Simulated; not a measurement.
# RhNO6Sr2, PBEsol: a self-consistent calculation at fixed positions

Program: an electronic-structure code (development build), plane waves with its own PAW datasets. The cell is a known structure type with other elements put in, then strained and with its atoms displaced. It was generated, and needn't be a real material.

## Input

Lengths are in Å, energies in eV and positions fractional. Keys for the starting density, mixing and convergence are left out.

```yaml
crystal:
  lattice:
    - [0.009432, 3.832925, 3.857269]
    - [3.892199, -0.014082, 3.880783]
    - [3.877456, 3.841696, 0.000661]
  atoms:
    - { symbol: Rh, position: [0.502675, 0.499815, 0.501363] }
    - { symbol: "N", position: [0.997433, 0.000348, 0.997084] }
    - { symbol: O, position: [0.727865, 0.278175, 0.26834] }
    - { symbol: O, position: [0.279333, 0.729489, 0.268826] }
    - { symbol: O, position: [0.264233, 0.726066, 0.730363] }
    - { symbol: O, position: [0.726548, 0.279027, 0.719198] }
    - { symbol: O, position: [0.267667, 0.284259, 0.72597] }
    - { symbol: O, position: [0.732806, 0.719053, 0.274338] }
    - { symbol: Sr, position: [0.251826, 0.245555, 0.254603] }
    - { symbol: Sr, position: [0.757605, 0.753789, 0.752529] }
kpoints:
  mp_grid: { grid: [4, 4, 4], shift: [0.5, 0.0, 0.5] }
magnetization:
  spin_polarized: false
scf:
  occupations: { method: fermi_dirac }
  lower_state_search: "off"
hamiltonian:
  pseudopotentials: { kind: paw }
  xc: pbesol
total_charge: -1
basis:
  ecutwfc: 420
```

## Result

- Free energy: -17046.3086 eV per cell, -1704.6309 eV per atom (its zero depends on the PAW datasets)
- Energy extrapolated to zero smearing: -17046.1831 eV per cell
- Valence electrons: 79
- k-points at the start of the run: 32
- Spin: not polarised

Electrons near each atom are the smooth valence density's integral over a sphere (radii in Å: Rh 1.40, N 1.02, O 0.95, Sr 1.40). The spheres may overlap, only waves up to 11 Å⁻¹ are summed, and the values aren't ionic charges.

| Atom | Electrons |
|---|---|
| Rh 1 | 19.83 |
| N 2 | 4.12 |
| O 3 | 5.76 |
| O 4 | 5.77 |
| O 5 | 5.76 |
| O 6 | 5.83 |
| O 7 | 5.78 |
| O 8 | 5.79 |
| Sr 9 | 8.10 |
| Sr 10 | 8.10 |

Long-wave Fourier components of the smooth valence density, as its integral over the cell times exp(-iG·r), in electrons:

| h k l | d, Å | Re | Im |
|---|---|---|---|
| 0 1 0 | 4.482 | -14.4 | 0.08 |
| 1 1 1 | 4.460 | -15.0 | 0.45 |
| 0 0 1 | 4.460 | -13.8 | 0.10 |
| 1 0 0 | 4.446 | -13.1 | 0.27 |
| 0 1 1 | 3.880 | 14.7 | 0.30 |
| 1 1 0 | 3.869 | 14.8 | -0.04 |
| 1 0 1 | 3.844 | 14.8 | 0.53 |
| 1 2 1 | 2.748 | 13.3 | -0.67 |
| 0 1 -1 | 2.735 | 13.2 | 0.69 |
| 1 -1 0 | 2.733 | 13.0 | -0.68 |
| 1 0 -1 | 2.731 | 12.7 | -0.79 |
| 1 1 2 | 2.729 | 13.0 | -1.29 |
| 2 1 1 | 2.719 | 12.8 | -0.23 |
| 0 2 1 | 2.343 | -5.91 | 0.07 |

This state isn't known to be the ground state.
